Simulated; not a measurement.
# YbK7F8, PBE +U: a self-consistent calculation at fixed positions

Program: an electronic-structure code (development build), plane waves with its own PAW datasets. The cell is a crystal's, with a point defect. It was generated, and needn't be a real material.

## Input

Lengths are in Å, energies in eV and positions fractional. Keys for the starting density, mixing and convergence are left out.

```yaml
crystal:
  lattice:
    - [0.0, 5.3356312, 5.3356312]
    - [5.3356312, 0.0, 5.3356312]
    - [5.3356312, 5.3356312, 0.0]
  atoms:
    - { symbol: Yb, position: [0.0, 0.0, 0.0], spin: 1.0 }
    - { symbol: K, position: [0.0, 0.0, 0.5] }
    - { symbol: K, position: [0.0, 0.5, 0.0] }
    - { symbol: K, position: [0.0, 0.5, 0.5] }
    - { symbol: K, position: [0.5, 0.0, 0.0] }
    - { symbol: K, position: [0.5, 0.0, 0.5] }
    - { symbol: K, position: [0.5, 0.5, 0.0] }
    - { symbol: K, position: [0.5, 0.5, 0.5] }
    - { symbol: F, position: [0.25, 0.25, 0.25] }
    - { symbol: F, position: [0.25, 0.25, 0.75] }
    - { symbol: F, position: [0.25, 0.75, 0.25] }
    - { symbol: F, position: [0.25, 0.75, 0.75] }
    - { symbol: F, position: [0.75, 0.25, 0.25] }
    - { symbol: F, position: [0.75, 0.25, 0.75] }
    - { symbol: F, position: [0.75, 0.75, 0.25] }
    - { symbol: F, position: [0.75, 0.75, 0.75] }
kpoints:
  mp_grid: { grid: [3, 3, 3], shift: [0.0, 0.0, 0.0] }
magnetization:
  spin_polarized: true
scf:
  occupations: { method: fermi_dirac, width: 0.0608 }
hamiltonian:
  pseudopotentials: { kind: paw }
  xc: pbe
  hubbard:
    projectors: all-electron-ortho-atomic
    sites: [{ species: Yb, l: f, u_eff: 2.16 }]
basis:
  ecutwfc: 420
total_charge: 2
```

## Result

- Free energy: -31057.5097 eV per cell, -1941.0944 eV per atom (its zero depends on the PAW datasets)
- Energy extrapolated to zero smearing: -31057.4575 eV per cell
- Valence electrons: 141
- k-points at the start of the run: 14 (the crystal's symmetry wasn't imposed)
- Spin: collinear
- Total spin moment of the cell: about 1.0 μB

Electrons near each atom are the smooth valence density's integral over a sphere (radii in Å: Yb 1.40, K 1.40, F 0.96). The spheres may overlap, only waves up to 11 Å⁻¹ are summed, and the values aren't ionic charges. The spin moments are the program's own, from other spheres that don't overlap.

| Atom | Electrons | Spin moment, μB |
|---|---|---|
| Yb 1 | 21.52 | 0.62 |
| K 2 | 7.86 | 0.00 |
| K 3 | 7.86 | 0.00 |
| K 4 | 7.86 | 0.00 |
| K 5 | 7.86 | 0.00 |
| K 6 | 7.86 | 0.00 |
| K 7 | 7.86 | 0.00 |
| K 8 | 7.84 | 0.00 |
| F 9 | 6.62 | 0.15 |
| F 10 | 6.65 | 0.01 |
| F 11 | 6.65 | 0.01 |
| F 12 | 6.65 | 0.01 |
| F 13 | 6.65 | 0.01 |
| F 14 | 6.65 | 0.01 |
| F 15 | 6.65 | 0.01 |
| F 16 | 6.62 | 0.15 |

Eigenvalues of the Hubbard occupation matrices (spin up; spin down):

- Yb 1 4f: 1.00 1.00 1.00 1.00 1.00 1.00 1.00; 0.39 1.00 1.00 1.00 1.00 1.00 1.00

Long-wave Fourier components of the smooth valence density, as its integral over the cell times exp(-iG·r), in electrons:

| h k l | d, Å | Re | Im |
|---|---|---|---|
| 0 0 1 | 6.161 | 13.5 | 0.00 |
| 0 1 0 | 6.161 | 13.5 | 0.00 |
| 1 0 0 | 6.161 | 13.5 | 0.00 |
| 1 1 1 | 6.161 | 13.5 | 0.00 |
| 0 1 1 | 5.336 | 13.1 | 0.00 |
| 1 0 1 | 5.336 | 13.1 | 0.00 |
| 1 1 0 | 5.336 | 13.1 | 0.00 |
| 0 1 -1 | 3.773 | 12.1 | 0.00 |
| 1 0 -1 | 3.773 | 12.1 | 0.00 |
| 1 1 2 | 3.773 | 12.1 | 0.00 |
| 1 2 1 | 3.773 | 12.1 | 0.00 |
| 1 -1 0 | 3.773 | 12.1 | 0.00 |
| 2 1 1 | 3.773 | 12.1 | 0.00 |
| 0 1 2 | 3.217 | 11.5 | 0.00 |

This state isn't known to be the ground state.
